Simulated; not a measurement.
# Si2LuCr2, r2SCAN: a self-consistent calculation at fixed positions

Program: an electronic-structure code (development build), plane waves with its own PAW datasets. The cell is a known structure type with other elements put in, at an estimated volume. It was generated, and needn't be a real material.

## Input

Lengths are in Å, energies in eV and positions fractional. Keys for the starting density, mixing and convergence are left out.

```yaml
crystal:
  lattice:
    - [0.0, 3.903872, 0.0]
    - [3.903872, 0.0, 0.0]
    - [1.951936, 1.951936, -5.317428]
  atoms:
    - { symbol: Si, position: [0.3861, 0.3861, 0.2278] }
    - { symbol: Si, position: [0.6139, 0.6139, 0.7722] }
    - { symbol: Lu, position: [0.0, 0.0, 0.0] }
    - { symbol: Cr, position: [0.75, 0.25, 0.5] }
    - { symbol: Cr, position: [0.25, 0.75, 0.5] }
kpoints:
  mp_grid: { grid: [5, 5, 4], shift: [0.5, 0.5, 0.5] }
magnetization:
  spin_polarized: false
scf:
  occupations: { method: fermi_dirac, width: 0.0481 }
  lower_state_search: "off"
hamiltonian:
  pseudopotentials: { kind: paw }
  xc: r2scan
basis:
  ecutwfc: 500
```

## Result

- Free energy: -22788.6396 eV per cell, -4557.7279 eV per atom (its zero depends on the PAW datasets)
- Energy extrapolated to zero smearing: -22788.6155 eV per cell
- Valence electrons: 61
- k-points at the start of the run: 30
- Spin: not polarised

Electrons near each atom are the smooth valence density's integral over a sphere (radii in Å: Si 1.40, Lu 1.40, Cr 1.40). The spheres may overlap, only waves up to 11 Å⁻¹ are summed, and the values aren't ionic charges.

| Atom | Electrons |
|---|---|
| Si 1 | 3.78 |
| Si 2 | 3.78 |
| Lu 3 | 22.83 |
| Cr 4 | 13.56 |
| Cr 5 | 13.56 |

Long-wave Fourier components of the smooth valence density, as its integral over the cell times exp(-iG·r), in electrons:

| h k l | d, Å | Re | Im |
|---|---|---|---|
| 0 0 1 | 5.317 | -1.94 | 0.00 |
| 0 1 0 | 3.665 | 16.4 | 0.00 |
| 0 1 1 | 3.665 | 16.4 | 0.00 |
| 1 0 0 | 3.665 | 16.4 | 0.00 |
| 1 0 1 | 3.665 | 16.4 | 0.00 |
| 1 1 1 | 2.760 | 0.30 | 0.00 |
| 1 -1 0 | 2.760 | 0.30 | 0.00 |
| 0 0 2 | 2.659 | 31.5 | 0.00 |
| 0 1 2 | 2.624 | 16.5 | 0.00 |
| 0 1 -1 | 2.624 | 16.5 | 0.00 |
| 1 0 2 | 2.624 | 16.5 | 0.00 |
| 1 0 -1 | 2.624 | 16.5 | 0.00 |
| 1 1 0 | 2.450 | 31.1 | 0.00 |
| 1 1 2 | 2.450 | 31.1 | 0.00 |

This state isn't known to be the ground state.
